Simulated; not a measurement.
# SnF2N2H4, a composed functional: a self-consistent calculation at fixed positions

Program: an electronic-structure code (development build), plane waves with its own PAW datasets. The cell is strained, with displaced atoms. It was generated, and needn't be a real material.

## Input

Lengths are in Å, energies in eV and positions fractional. Keys for the starting density, mixing and convergence are left out.

```yaml
crystal:
  lattice:
    - [-0.014182, 3.250227, -0.002791]
    - [5.35206, -1.648454, 0.015531]
    - [1.351928, -0.00179, -4.847627]
  atoms:
    - { symbol: Sn, position: [0.015917, 0.00531, 0.982871] }
    - { symbol: F, position: [0.863415, 0.750954, 0.764524] }
    - { symbol: F, position: [0.108206, 0.246311, 0.253803] }
    - { symbol: "N", position: [0.618118, 0.236844, 0.76599] }
    - { symbol: "N", position: [0.397428, 0.776878, 0.253498] }
    - { symbol: H, position: [0.633669, 0.205191, 0.582683] }
    - { symbol: H, position: [0.376699, 0.774134, 0.431764] }
    - { symbol: H, position: [0.679545, 0.402565, 0.774631] }
    - { symbol: H, position: [0.27008, 0.596064, 0.216765] }
kpoints:
  mp_grid: { grid: [4, 2, 3], shift: [0, 0, 0] }
magnetization:
  spin_polarized: false
scf:
  occupations: { method: fermi_dirac }
hamiltonian:
  pseudopotentials: { kind: paw }
  xc: { preset: r2scan0, exx: 0.279 }
basis:
  ecutwfc: 500
```

## Result

The hybrid ran on the mesh above. Its free energy and density were then corrected to a 6×4×4 mesh, by adding the change that an r2SCAN run showed between the two meshes.

- Free energy: -8492.3948 eV per cell, -943.5994 eV per atom (its zero depends on the PAW datasets)
- Valence electrons: 42
- k-points at the start of the run: 14
- Spin: not polarised

Electrons near each atom are the smooth valence density's integral over a sphere (radii in Å: Sn 1.40, F 0.96, N 1.02, H 0.66). The spheres may overlap, only waves up to 11 Å⁻¹ are summed, and the values aren't ionic charges.

| Atom | Electrons |
|---|---|
| Sn 1 | 12.45 |
| F 2 | 6.79 |
| F 3 | 6.75 |
| N 4 | 5.53 |
| N 5 | 5.43 |
| H 6 | 1.01 |
| H 7 | 1.22 |
| H 8 | 1.20 |
| H 9 | 0.91 |

Long-wave Fourier components of the smooth valence density, as its integral over the cell times exp(-iG·r), in electrons:

| h k l | d, Å | Re | Im |
|---|---|---|---|
| 0 1 0 | 5.152 | 11.4 | -0.41 |
| 0 0 1 | 4.851 | 10.4 | 1.04 |
| 0 1 1 | 4.121 | 6.76 | 0.46 |
| 0 1 -1 | 3.139 | 10.8 | -0.62 |
| 1 -1 0 | 3.107 | 9.61 | 0.14 |
| 1 0 0 | 3.092 | 9.63 | 0.14 |
| 1 -1 -1 | 2.716 | -4.91 | -2.65 |
| 1 0 1 | 2.709 | -4.61 | 0.13 |
| 0 2 1 | 2.577 | 7.95 | 0.12 |
| 0 2 0 | 2.576 | -9.61 | -0.23 |
| 1 -1 1 | 2.528 | 19.8 | 0.18 |
| 1 0 -1 | 2.516 | 19.1 | -0.19 |
| 0 1 2 | 2.461 | 5.89 | 1.45 |
| 0 0 2 | 2.426 | -9.10 | 3.17 |

This state isn't known to be the ground state.
